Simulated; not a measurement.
# Cd6P4, LDA: a self-consistent calculation at fixed positions

Program: an electronic-structure code (development build), plane waves with its own PAW datasets. The cell is disordered. It was generated, and needn't be a real material.

## Input

Lengths are in Å, energies in eV and positions fractional. Keys for the starting density, mixing and convergence are left out.

```yaml
crystal:
  lattice:
    - [6.93809, 0.10717, -0.465467]
    - [0.003601, 4.608668, 0.346858]
    - [0.424102, 0.801407, 5.602901]
  atoms:
    - { symbol: Cd, position: [0.827627, 0.004448, 0.970457] }
    - { symbol: Cd, position: [0.697912, 0.860316, 0.547879] }
    - { symbol: Cd, position: [0.605769, 0.504853, 0.999588] }
    - { symbol: Cd, position: [0.300104, 0.525226, 0.342291] }
    - { symbol: Cd, position: [0.90123, 0.421714, 0.374244] }
    - { symbol: Cd, position: [0.393366, 0.1193, 0.767672] }
    - { symbol: P, position: [0.448534, 0.035468, 0.225484] }
    - { symbol: P, position: [0.135129, 0.166806, 0.126608] }
    - { symbol: P, position: [0.067899, 0.890268, 0.516052] }
    - { symbol: P, position: [0.251682, 0.595756, 0.872897] }
kpoints:
  mp_grid: { grid: [3, 4, 3], shift: [0.5, 0.0, 0.5] }
magnetization:
  spin_polarized: false
scf:
  occupations: { method: fermi_dirac }
  lower_state_search: "off"
hamiltonian:
  pseudopotentials: { kind: paw }
  xc: lda
basis:
  ecutwfc: 420
```

## Result

- Free energy: -51607.2531 eV per cell, -5160.7253 eV per atom (its zero depends on the PAW datasets)
- Energy extrapolated to zero smearing: -51607.1966 eV per cell
- Valence electrons: 140
- k-points at the start of the run: 19
- Spin: not polarised

Electrons near each atom are the smooth valence density's integral over a sphere (radii in Å: Cd 1.40, P 1.39). The spheres may overlap, only waves up to 11 Å⁻¹ are summed, and the values aren't ionic charges.

| Atom | Electrons |
|---|---|
| Cd 1 | 18.87 |
| Cd 2 | 18.97 |
| Cd 3 | 19.02 |
| Cd 4 | 19.06 |
| Cd 5 | 18.91 |
| Cd 6 | 19.00 |
| P 7 | 4.77 |
| P 8 | 4.92 |
| P 9 | 4.57 |
| P 10 | 4.64 |

Long-wave Fourier components of the smooth valence density, as its integral over the cell times exp(-iG·r), in electrons:

| h k l | d, Å | Re | Im |
|---|---|---|---|
| 1 0 0 | 6.954 | -14.3 | 16.5 |
| 0 0 1 | 5.543 | 0.09 | -4.46 |
| 0 1 0 | 4.513 | -3.70 | -3.31 |
| 1 0 1 | 4.352 | -13.8 | -8.80 |
| 1 0 -1 | 4.317 | -6.35 | 23.8 |
| 0 1 1 | 3.939 | 7.56 | 23.6 |
| 1 1 0 | 3.802 | -9.51 | 10.2 |
| 1 -1 0 | 3.770 | 12.0 | 14.7 |
| 2 0 0 | 3.477 | -19.4 | 23.2 |
| 1 1 1 | 3.448 | 21.9 | -14.7 |
| 1 -1 -1 | 3.407 | 1.92 | -21.5 |
| 0 1 -1 | 3.181 | 6.01 | -41.5 |
| 2 0 1 | 2.957 | 9.83 | -3.62 |
| 2 0 -1 | 2.934 | 3.95 | -7.91 |

This state isn't known to be the ground state.
